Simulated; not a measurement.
# Au2Os2Si2CuCrS2, r2SCAN: a self-consistent calculation at fixed positions

Program: an electronic-structure code (development build), plane waves with its own PAW datasets. The cell is a stack of two films. It was generated, and needn't be a real material.

## Input

Lengths are in Å, energies in eV and positions fractional. Keys for the starting density, mixing and convergence are left out.

```yaml
crystal:
  lattice:
    - [6.491134, -0.032104, -0.171278]
    - [-0.472396, 3.686638, 0.067489]
    - [-0.195311, 0.117352, 7.540748]
  atoms:
    - { symbol: Au, position: [0.588713, 0.27177, 0.131829] }
    - { symbol: Au, position: [0.045385, 0.262557, 0.392475] }
    - { symbol: Os, position: [0.20709, 0.770185, 0.12511] }
    - { symbol: Os, position: [0.753033, 0.7587, 0.428827] }
    - { symbol: Si, position: [0.920423, 0.245006, 0.143978] }
    - { symbol: Si, position: [0.460375, 0.28384, 0.424056] }
    - { symbol: Cu, position: [0.823456, 0.976474, 0.79106] }
    - { symbol: Cr, position: [0.349114, 0.784967, 0.722463] }
    - { symbol: S, position: [0.17224, 0.146104, 0.832323] }
    - { symbol: S, position: [0.634527, 0.375973, 0.672326] }
kpoints:
  mp_grid: { grid: [3, 5, 3], shift: [0.0, 0.5, 0.0] }
magnetization:
  spin_polarized: false
scf:
  occupations: { method: fermi_dirac }
  lower_state_search: "off"
hamiltonian:
  pseudopotentials: { kind: paw }
  xc: r2scan
basis:
  ecutwfc: 500
```

## Result

- Free energy: -62216.0217 eV per cell, -6221.6022 eV per atom (its zero depends on the PAW datasets)
- Energy extrapolated to zero smearing: -62215.8416 eV per cell
- Valence electrons: 123
- k-points at the start of the run: 23
- Spin: not polarised

Electrons near each atom are the smooth valence density's integral over a sphere (radii in Å: Au 1.40, Os 1.40, Si 1.40, Cu 1.40, Cr 1.40, S 1.32). The spheres may overlap, only waves up to 11 Å⁻¹ are summed, and the values aren't ionic charges.

| Atom | Electrons |
|---|---|
| Au 1 | 18.05 |
| Au 2 | 18.28 |
| Os 3 | 14.55 |
| Os 4 | 14.85 |
| Si 5 | 4.56 |
| Si 6 | 3.65 |
| Cu 7 | 18.58 |
| Cr 8 | 13.25 |
| S 9 | 5.51 |
| S 10 | 5.68 |

Long-wave Fourier components of the smooth valence density, as its integral over the cell times exp(-iG·r), in electrons:

| h k l | d, Å | Re | Im |
|---|---|---|---|
| 0 0 1 | 7.530 | -2.97 | -5.00 |
| 1 0 0 | 6.429 | 5.24 | 10.4 |
| 1 0 -1 | 5.009 | -5.67 | -4.98 |
| 1 0 1 | 4.778 | -13.5 | -10.6 |
| 0 0 2 | 3.765 | -18.3 | 1.36 |
| 0 1 0 | 3.683 | 16.3 | -1.18 |
| 1 -1 0 | 3.393 | 0.45 | 10.1 |
| 0 1 1 | 3.349 | -9.61 | 15.7 |
| 1 0 -2 | 3.319 | 14.1 | -25.4 |
| 0 1 -1 | 3.270 | 20.6 | -18.8 |
| 2 0 0 | 3.215 | -14.4 | -4.93 |
| 1 0 2 | 3.183 | -8.89 | 25.6 |
| 1 -1 -1 | 3.157 | -0.47 | -20.7 |
| 1 -1 1 | 3.034 | -30.5 | -8.19 |

This state isn't known to be the ground state.
